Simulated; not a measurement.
# Cs4Sb6, PBE0: a self-consistent calculation at fixed positions

Program: an electronic-structure code (development build), plane waves with its own PAW datasets. The cell is a known structure type with other elements put in, at an estimated volume. It was generated, and needn't be a real material.

## Input

Lengths are in Å, energies in eV and positions fractional. Keys for the starting density, mixing and convergence are left out.

```yaml
crystal:
  lattice:
    - [-5.171656, 0.0, 4.833173]
    - [5.171656, 0.0, 4.833173]
    - [0.0, 7.847335, 4.833173]
  atoms:
    - { symbol: Cs, position: [0.718, 0.282, 0.0] }
    - { symbol: Cs, position: [0.282, 0.718, 0.0] }
    - { symbol: Cs, position: [0.75, 0.25, 0.5] }
    - { symbol: Cs, position: [0.25, 0.75, 0.5] }
    - { symbol: Sb, position: [0.1333, 0.1333, 0.147] }
    - { symbol: Sb, position: [0.2803, 0.2803, 0.853] }
    - { symbol: Sb, position: [0.8667, 0.8667, 0.853] }
    - { symbol: Sb, position: [0.7197, 0.7197, 0.147] }
    - { symbol: Sb, position: [0.8519, 0.8519, 0.2962] }
    - { symbol: Sb, position: [0.1481, 0.1481, 0.7038] }
kpoints:
  mp_grid: { grid: [2, 2, 1], shift: [0, 0, 0] }
magnetization:
  spin_polarized: false
scf:
  occupations: { method: fermi_dirac }
hamiltonian:
  pseudopotentials: { kind: paw }
  xc: pbe0
basis:
  ecutwfc: 420
```

## Result

The hybrid ran on the mesh above. Its free energy and density were then corrected to a 3×3×3 mesh, by adding the change that a PBE run showed between the two meshes.

- Free energy: -61621.7906 eV per cell, -6162.1791 eV per atom (its zero depends on the PAW datasets)
- Valence electrons: 126
- k-points at the start of the run: 3
- Spin: not polarised

Electrons near each atom are the smooth valence density's integral over a sphere (radii in Å: Cs 1.40, Sb 1.40). The spheres may overlap, only waves up to 11 Å⁻¹ are summed, and the values aren't ionic charges.

| Atom | Electrons |
|---|---|
| Cs 1 | 6.72 |
| Cs 2 | 6.72 |
| Cs 3 | 6.70 |
| Cs 4 | 6.70 |
| Sb 5 | 13.73 |
| Sb 6 | 13.73 |
| Sb 7 | 13.73 |
| Sb 8 | 13.73 |
| Sb 9 | 13.70 |
| Sb 10 | 13.70 |

Long-wave Fourier components of the smooth valence density, as its integral over the cell times exp(-iG·r), in electrons:

| h k l | d, Å | Re | Im |
|---|---|---|---|
| 0 0 1 | 7.847 | 25.3 | 0.00 |
| 0 1 0 | 6.440 | 25.6 | 0.00 |
| 0 1 1 | 6.440 | 25.6 | 0.00 |
| 1 0 0 | 6.440 | 25.6 | 0.00 |
| 1 0 1 | 6.440 | 25.6 | 0.00 |
| 1 -1 0 | 5.172 | 50.9 | 0.00 |
| 1 1 1 | 4.833 | -17.3 | 0.00 |
| 1 -1 1 | 4.318 | 21.4 | 0.00 |
| 1 -1 -1 | 4.318 | 21.4 | 0.00 |
| 0 1 2 | 4.204 | -20.8 | 0.00 |
| 0 1 -1 | 4.204 | -20.8 | 0.00 |
| 1 0 2 | 4.204 | -20.8 | 0.00 |
| 1 0 -1 | 4.204 | -20.8 | 0.00 |
| 1 1 0 | 4.115 | -10.3 | 0.00 |

This state isn't known to be the ground state.
